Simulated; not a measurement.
# GdB2Rh3, r2SCAN: a self-consistent calculation at fixed positions

Program: an electronic-structure code (development build), plane waves with its own PAW datasets. The cell is a known structure type with other elements put in, then strained and with its atoms displaced. It was generated, and needn't be a real material.

## Input

Lengths are in Å, energies in eV and positions fractional. Keys for the starting density, mixing and convergence are left out.

```yaml
crystal:
  lattice:
    - [5.498567, -0.002656, -0.005472]
    - [-2.751584, 4.780514, 0.008427]
    - [-0.003013, 0.003618, 3.032762]
  atoms:
    - { symbol: Gd, position: [0.977143, 0.972768, 0.023793] }
    - { symbol: B, position: [0.355379, 0.66291, 0.897511] }
    - { symbol: B, position: [0.652558, 0.339791, 0.951262] }
    - { symbol: Rh, position: [0.503406, 0.013775, 0.375477] }
    - { symbol: Rh, position: [0.493504, 0.499233, 0.407841] }
    - { symbol: Rh, position: [0.033272, 0.497104, 0.441805] }
kpoints:
  mp_grid: { grid: [4, 4, 6], shift: [0.0, 0.0, 0.0] }
magnetization:
  spin_polarized: false
scf:
  occupations: { method: fermi_dirac }
  lower_state_search: standard
hamiltonian:
  pseudopotentials: { kind: paw }
  xc: r2scan
basis:
  ecutwfc: 500
```

## Result

- Free energy: -28900.6832 eV per cell, -4816.7805 eV per atom (its zero depends on the PAW datasets)
- Energy extrapolated to zero smearing: -28900.5922 eV per cell
- Valence electrons: 75
- k-points at the start of the run: 52
- Spin: not polarised

Electrons near each atom are the smooth valence density's integral over a sphere (radii in Å: Gd 1.40, B 1.15, Rh 1.40). The spheres may overlap, only waves up to 11 Å⁻¹ are summed, and the values aren't ionic charges.

| Atom | Electrons |
|---|---|
| Gd 1 | 15.97 |
| B 2 | 3.17 |
| B 3 | 3.02 |
| Rh 4 | 16.66 |
| Rh 5 | 16.88 |
| Rh 6 | 16.61 |

Long-wave Fourier components of the smooth valence density, as its integral over the cell times exp(-iG·r), in electrons:

| h k l | d, Å | Re | Im |
|---|---|---|---|
| 0 1 0 | 4.779 | -2.48 | 0.89 |
| 1 -1 0 | 4.768 | -1.17 | 2.40 |
| 1 0 0 | 4.764 | -2.94 | -1.11 |
| 0 0 1 | 3.033 | -13.8 | -17.8 |
| 1 -2 0 | 2.758 | 1.56 | -6.20 |
| 1 1 0 | 2.756 | 1.73 | 6.39 |
| 2 -1 0 | 2.749 | 2.78 | 4.94 |
| 0 1 1 | 2.563 | 17.1 | 2.18 |
| 1 -1 -1 | 2.562 | 15.4 | -5.14 |
| 1 0 -1 | 2.559 | 13.9 | -3.05 |
| 0 1 -1 | 2.558 | 18.4 | 2.14 |
| 1 0 1 | 2.558 | 13.3 | 9.84 |
| 1 -1 1 | 2.556 | 15.6 | 0.78 |
| 0 2 0 | 2.390 | 32.5 | 1.63 |

This state isn't known to be the ground state.
